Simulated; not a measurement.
# NaO2Ni, PBEsol: a self-consistent calculation at fixed positions

Program: an electronic-structure code (development build), plane waves with its own PAW datasets. The cell is a known structure type with other elements put in, at an estimated volume. It was generated, and needn't be a real material.

## Input

Lengths are in Å, energies in eV and positions fractional. Keys for the starting density, mixing and convergence are left out.

```yaml
crystal:
  lattice:
    - [3.02971162, 0.0, 0.0]
    - [-1.51485631, 2.62380982, 0.0]
    - [0.0, -1.74920356, 5.06321182]
  atoms:
    - { symbol: Na, position: [0.0, 0.0, 0.0] }
    - { symbol: O, position: [0.234, 0.468, 0.702] }
    - { symbol: O, position: [0.766, 0.532, 0.298] }
    - { symbol: Ni, position: [0.5, 0.0, 0.5] }
kpoints:
  mp_grid: { grid: [7, 7, 4], shift: [0.0, 0.0, 0.5] }
magnetization:
  spin_polarized: false
scf:
  occupations: { method: fermi_dirac, width: 0.0181 }
  lower_state_search: "off"
hamiltonian:
  pseudopotentials: { kind: paw }
  xc: pbesol
basis:
  ecutwfc: 420
```

## Result

- Free energy: -8401.7371 eV per cell, -2100.4343 eV per atom (its zero depends on the PAW datasets)
- Energy extrapolated to zero smearing: -8401.7338 eV per cell
- Valence electrons: 39
- k-points at the start of the run: 56
- Spin: not polarised

Electrons near each atom are the smooth valence density's integral over a sphere (radii in Å: Na 1.40, O 0.95, Ni 1.38). The spheres may overlap, only waves up to 11 Å⁻¹ are summed, and the values aren't ionic charges.

| Atom | Electrons |
|---|---|
| Na 1 | 8.66 |
| O 2 | 5.59 |
| O 3 | 5.59 |
| Ni 4 | 17.98 |

Long-wave Fourier components of the smooth valence density, as its integral over the cell times exp(-iG·r), in electrons:

| h k l | d, Å | Re | Im |
|---|---|---|---|
| 0 0 1 | 5.063 | -11.4 | 0.00 |
| 0 1 -1 | 2.586 | -5.44 | 0.00 |
| 1 0 0 | 2.586 | -5.44 | 0.00 |
| 1 -1 0 | 2.586 | -5.44 | 0.00 |
| 0 0 2 | 2.532 | 12.0 | 0.00 |
| 1 0 -1 | 2.480 | 10.8 | 0.00 |
| 0 1 0 | 2.480 | 10.8 | 0.00 |
| 1 -1 1 | 2.480 | 10.8 | 0.00 |
| 0 1 -2 | 2.159 | 22.8 | 0.00 |
| 1 0 1 | 2.159 | 22.8 | 0.00 |
| 1 -1 -1 | 2.159 | 22.8 | 0.00 |
| 1 0 -2 | 1.986 | -2.31 | 0.00 |
| 0 1 1 | 1.986 | -2.31 | 0.00 |
| 1 -1 2 | 1.986 | -2.31 | 0.00 |

This state isn't known to be the ground state.
